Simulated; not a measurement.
# CsHgN3O6, PBEsol: a self-consistent calculation at fixed positions

Program: an electronic-structure code (development build), plane waves with its own PAW datasets. The cell is strained, with displaced atoms. It was generated, and needn't be a real material.

## Input

Lengths are in Å, energies in eV and positions fractional. Keys for the starting density, mixing and convergence are left out.

```yaml
crystal:
  lattice:
    - [5.433726, 0.004819, 0.047441]
    - [0.004819, 5.369952, 0.08839]
    - [0.047441, 0.08839, 5.451439]
  atoms:
    - { symbol: Cs, position: [0.001167, 0.00568, 0.012735] }
    - { symbol: Hg, position: [0.498531, 0.496737, 0.499781] }
    - { symbol: "N", position: [0.995379, 0.509413, 0.492915] }
    - { symbol: "N", position: [0.489896, 0.016953, 0.508218] }
    - { symbol: "N", position: [0.493696, 0.505187, 0.005318] }
    - { symbol: O, position: [0.00055, 0.232959, 0.509534] }
    - { symbol: O, position: [0.997297, 0.761631, 0.498565] }
    - { symbol: O, position: [0.492947, 0.01591, 0.257142] }
    - { symbol: O, position: [0.502286, 0.000349, 0.756422] }
    - { symbol: O, position: [0.250155, 0.487672, 0.999577] }
    - { symbol: O, position: [0.775488, 0.495143, 0.004645] }
kpoints:
  mp_grid: { grid: [4, 4, 4], shift: [0.0, 0.0, 0.0] }
magnetization:
  spin_polarized: false
scf:
  occupations: { method: fermi_dirac }
  lower_state_search: "off"
hamiltonian:
  pseudopotentials: { kind: paw }
  xc: pbesol
basis:
  ecutwfc: 420
```

## Result

- Free energy: -23731.6947 eV per cell, -2157.4268 eV per atom (its zero depends on the PAW datasets)
- Energy extrapolated to zero smearing: -23731.4671 eV per cell
- Valence electrons: 80
- k-points at the start of the run: 36
- Spin: not polarised

Electrons near each atom are the smooth valence density's integral over a sphere (radii in Å: Cs 1.40, Hg 1.40, N 1.02, O 0.95). The spheres may overlap, only waves up to 11 Å⁻¹ are summed, and the values aren't ionic charges.

| Atom | Electrons |
|---|---|
| Cs 1 | 6.72 |
| Hg 2 | 18.49 |
| N 3 | 5.01 |
| N 4 | 5.23 |
| N 5 | 5.02 |
| O 6 | 5.44 |
| O 7 | 5.61 |
| O 8 | 5.59 |
| O 9 | 5.61 |
| O 10 | 5.66 |
| O 11 | 5.40 |

Long-wave Fourier components of the smooth valence density, as its integral over the cell times exp(-iG·r), in electrons:

| h k l | d, Å | Re | Im |
|---|---|---|---|
| 0 0 1 | 5.449 | -15.1 | -0.53 |
| 1 0 0 | 5.433 | -14.1 | -0.61 |
| 0 1 0 | 5.368 | -14.2 | -1.77 |
| 0 1 1 | 3.888 | 4.94 | 0.36 |
| 1 0 1 | 3.881 | 6.58 | -0.30 |
| 1 1 0 | 3.821 | 5.64 | 0.76 |
| 1 -1 0 | 3.816 | 6.42 | -1.29 |
| 1 0 -1 | 3.814 | 6.69 | 0.41 |
| 0 1 -1 | 3.763 | 4.94 | -0.35 |
| 1 1 1 | 3.182 | -1.44 | -1.17 |
| 1 -1 -1 | 3.142 | -0.53 | 1.82 |
| 1 -1 1 | 3.110 | -2.76 | 1.08 |
| 1 1 -1 | 3.078 | -2.18 | -0.46 |
| 0 0 2 | 2.724 | 30.0 | -0.47 |

This state isn't known to be the ground state.
